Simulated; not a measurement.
# Se2Ge2Zr2, a composed functional: a self-consistent calculation at fixed positions

Program: an electronic-structure code (development build), plane waves with its own PAW datasets. The cell is a known structure type with other elements put in, at an estimated volume. It was generated, and needn't be a real material.

## Input

Lengths are in Å, energies in eV and positions fractional. Keys for the starting density, mixing and convergence are left out.

```yaml
crystal:
  lattice:
    - [3.671219, 0.0, 0.0]
    - [0.0, 3.671219, 0.0]
    - [0.0, 0.0, 8.158265]
  atoms:
    - { symbol: Se, position: [0.0, 0.5, 0.618] }
    - { symbol: Se, position: [0.5, 0.0, 0.382] }
    - { symbol: Ge, position: [0.0, 0.0, 0.0] }
    - { symbol: Ge, position: [0.5, 0.5, 0.0] }
    - { symbol: Zr, position: [0.0, 0.5, 0.267] }
    - { symbol: Zr, position: [0.5, 0.0, 0.733] }
kpoints:
  mp_grid: { grid: [5, 5, 3], shift: [0.0, 0.0, 0.5] }
magnetization:
  spin_polarized: false
scf:
  occupations: { method: methfessel_paxton, width: 0.0158 }
  lower_state_search: "off"
hamiltonian:
  pseudopotentials: { kind: paw }
  xc: { exchange: r2scan, correlation: pbe }
basis:
  ecutwfc: 500
```

## Result

- Free energy: -27956.3134 eV per cell, -4659.3856 eV per atom (its zero depends on the PAW datasets)
- Energy extrapolated to zero smearing: -27956.3133 eV per cell
- Valence electrons: 84
- k-points at the start of the run: 12
- Spin: not polarised

Electrons near each atom are the smooth valence density's integral over a sphere (radii in Å: Se 1.40, Ge 1.40, Zr 1.40). The spheres may overlap, only waves up to 11 Å⁻¹ are summed, and the values aren't ionic charges.

| Atom | Electrons |
|---|---|
| Se 1 | 15.31 |
| Se 2 | 15.31 |
| Ge 3 | 13.31 |
| Ge 4 | 13.31 |
| Zr 5 | 9.97 |
| Zr 6 | 9.97 |

Long-wave Fourier components of the smooth valence density, as its integral over the cell times exp(-iG·r), in electrons:

| h k l | d, Å | Re | Im |
|---|---|---|---|
| 0 0 1 | 8.158 | 1.88 | 0.00 |
| 0 0 2 | 4.079 | 9.33 | 0.00 |
| 0 1 1 | 3.348 | 0.00 | -2.58 |
| 0 1 -1 | 3.348 | 0.00 | 2.58 |
| 1 0 1 | 3.348 | 0.00 | 2.58 |
| 1 0 -1 | 3.348 | 0.00 | -2.58 |
| 0 1 2 | 2.729 | 0.00 | 18.3 |
| 0 1 -2 | 2.729 | 0.00 | -18.3 |
| 1 0 2 | 2.729 | 0.00 | -18.3 |
| 1 0 -2 | 2.729 | 0.00 | 18.3 |
| 0 0 3 | 2.719 | 33.6 | 0.00 |
| 1 1 0 | 2.596 | -11.7 | 0.00 |
| 1 -1 0 | 2.596 | -11.7 | 0.00 |
| 1 1 1 | 2.474 | 32.2 | 0.00 |

This state isn't known to be the ground state.
